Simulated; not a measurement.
# ReF6K2, r2SCAN: a self-consistent calculation at fixed positions

Program: an electronic-structure code (development build), plane waves with its own PAW datasets. The cell matches entry 2242480 of the Crystallography Open Database, at 1.029 times its volume per atom.

## Input

Lengths are in Å, energies in eV and positions fractional. Keys for the starting density, mixing and convergence are left out.

```yaml
crystal:
  lattice:
    - [2.944878, 5.100675, 0.0]
    - [-2.944878, 5.100675, 0.0]
    - [0.0, 0.0, 4.589446]
  atoms:
    - { symbol: Re, position: [0.0, 0.0, 0.0] }
    - { symbol: F, position: [0.3254, 0.8373, 0.2299] }
    - { symbol: F, position: [0.8373, 0.3254, 0.2299] }
    - { symbol: F, position: [0.8373, 0.8373, 0.2299] }
    - { symbol: F, position: [0.1627, 0.1627, 0.7701] }
    - { symbol: F, position: [0.1627, 0.6746, 0.7701] }
    - { symbol: F, position: [0.6746, 0.1627, 0.7701] }
    - { symbol: K, position: [0.3333, 0.3334, 0.2955] }
    - { symbol: K, position: [0.6667, 0.6666, 0.7045] }
kpoints:
  mp_grid: { grid: [4, 4, 4], shift: [0.0, 0.0, 0.5] }
magnetization:
  spin_polarized: false
scf:
  occupations: { method: fermi_dirac, width: 0.0368 }
  lower_state_search: "off"
hamiltonian:
  pseudopotentials: { kind: paw }
  xc: r2scan
basis:
  ecutwfc: 500
```

## Result

- Free energy: -18829.9604 eV per cell, -2092.2178 eV per atom (its zero depends on the PAW datasets)
- Energy extrapolated to zero smearing: -18829.9023 eV per cell
- Valence electrons: 75
- k-points at the start of the run: 20
- Spin: not polarised

Electrons near each atom are the smooth valence density's integral over a sphere (radii in Å: Re 1.40, F 0.96, K 1.40). The spheres may overlap, only waves up to 11 Å⁻¹ are summed, and the values aren't ionic charges.

| Atom | Electrons |
|---|---|
| Re 1 | 14.08 |
| F 2 | 6.75 |
| F 3 | 6.75 |
| F 4 | 6.75 |
| F 5 | 6.75 |
| F 6 | 6.75 |
| F 7 | 6.75 |
| K 8 | 7.81 |
| K 9 | 7.81 |

Long-wave Fourier components of the smooth valence density, as its integral over the cell times exp(-iG·r), in electrons:

| h k l | d, Å | Re | Im |
|---|---|---|---|
| 0 1 0 | 5.101 | 12.2 | 0.00 |
| 1 0 0 | 5.101 | 12.2 | 0.00 |
| 1 1 0 | 5.101 | 12.2 | 0.00 |
| 0 0 1 | 4.589 | 12.0 | 0.00 |
| 0 1 1 | 3.412 | 11.6 | 0.00 |
| 0 1 -1 | 3.412 | 11.3 | 0.00 |
| 1 0 1 | 3.412 | 11.6 | 0.00 |
| 1 0 -1 | 3.412 | 11.3 | 0.00 |
| 1 1 1 | 3.412 | 11.3 | 0.00 |
| 1 1 -1 | 3.412 | 11.6 | 0.00 |
| 1 -1 0 | 2.945 | 7.02 | 0.00 |
| 1 2 0 | 2.945 | 7.02 | 0.00 |
| 2 1 0 | 2.945 | 7.02 | 0.00 |
| 0 2 0 | 2.550 | -12.4 | 0.00 |

This state isn't known to be the ground state.
